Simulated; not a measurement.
# O2Br2Bi2, a composed functional: a self-consistent calculation at fixed positions

Program: an electronic-structure code (development build), plane waves with its own PAW datasets. The cell is strained, with displaced atoms. It was generated, and needn't be a real material.

## Input

Lengths are in Å, energies in eV and positions fractional. Keys for the starting density, mixing and convergence are left out.

```yaml
crystal:
  lattice:
    - [3.938274, 0.001948, 0.011883]
    - [0.001948, 3.93807, -3.8e-05]
    - [0.024511, -7.8e-05, 8.13861]
  atoms:
    - { symbol: O, position: [0.995214, 0.939204, 0.998155] }
    - { symbol: O, position: [0.55031, 0.566681, 0.982272] }
    - { symbol: Br, position: [0.003254, 0.502686, 0.669653] }
    - { symbol: Br, position: [0.468813, 0.997078, 0.3171] }
    - { symbol: Bi, position: [0.084742, 0.44117, 0.137084] }
    - { symbol: Bi, position: [0.435482, 0.969187, 0.858768] }
kpoints:
  mp_grid: { grid: [5, 5, 3], shift: [0.0, 0.0, 0.5] }
magnetization:
  spin_polarized: false
scf:
  occupations: { method: fermi_dirac }
  lower_state_search: "off"
hamiltonian:
  pseudopotentials: { kind: paw }
  xc: { exchange: slater, correlation: lda }
basis:
  ecutwfc: 420
```

## Result

- Free energy: -30670.0195 eV per cell, -5111.6699 eV per atom (its zero depends on the PAW datasets)
- Energy extrapolated to zero smearing: -30670.0194 eV per cell
- Valence electrons: 56
- k-points at the start of the run: 38
- Spin: not polarised

Electrons near each atom are the smooth valence density's integral over a sphere (radii in Å: O 0.95, Br 1.40, Bi 1.40). The spheres may overlap, only waves up to 11 Å⁻¹ are summed, and the values aren't ionic charges.

| Atom | Electrons |
|---|---|
| O 1 | 5.69 |
| O 2 | 5.73 |
| Br 3 | 6.06 |
| Br 4 | 6.08 |
| Bi 5 | 12.72 |
| Bi 6 | 13.05 |

Long-wave Fourier components of the smooth valence density, as its integral over the cell times exp(-iG·r), in electrons:

| h k l | d, Å | Re | Im |
|---|---|---|---|
| 0 0 1 | 8.139 | 23.1 | 0.77 |
| 0 0 2 | 4.069 | 1.33 | 0.69 |
| 1 0 0 | 3.938 | -0.23 | -8.06 |
| 0 1 0 | 3.938 | 0.56 | 2.42 |
| 1 0 1 | 3.553 | -1.74 | -9.62 |
| 0 1 -1 | 3.545 | 4.55 | -3.58 |
| 0 1 1 | 3.545 | -3.54 | 8.98 |
| 1 0 -1 | 3.537 | 1.26 | 3.12 |
| 1 0 2 | 2.838 | 0.23 | -14.8 |
| 0 1 -2 | 2.830 | 3.68 | -13.7 |
| 0 1 2 | 2.830 | -4.98 | 20.6 |
| 1 0 -2 | 2.821 | 1.88 | 20.6 |
| 1 1 0 | 2.786 | -10.9 | -4.44 |
| 1 -1 0 | 2.783 | -8.16 | 2.62 |

This state isn't known to be the ground state.
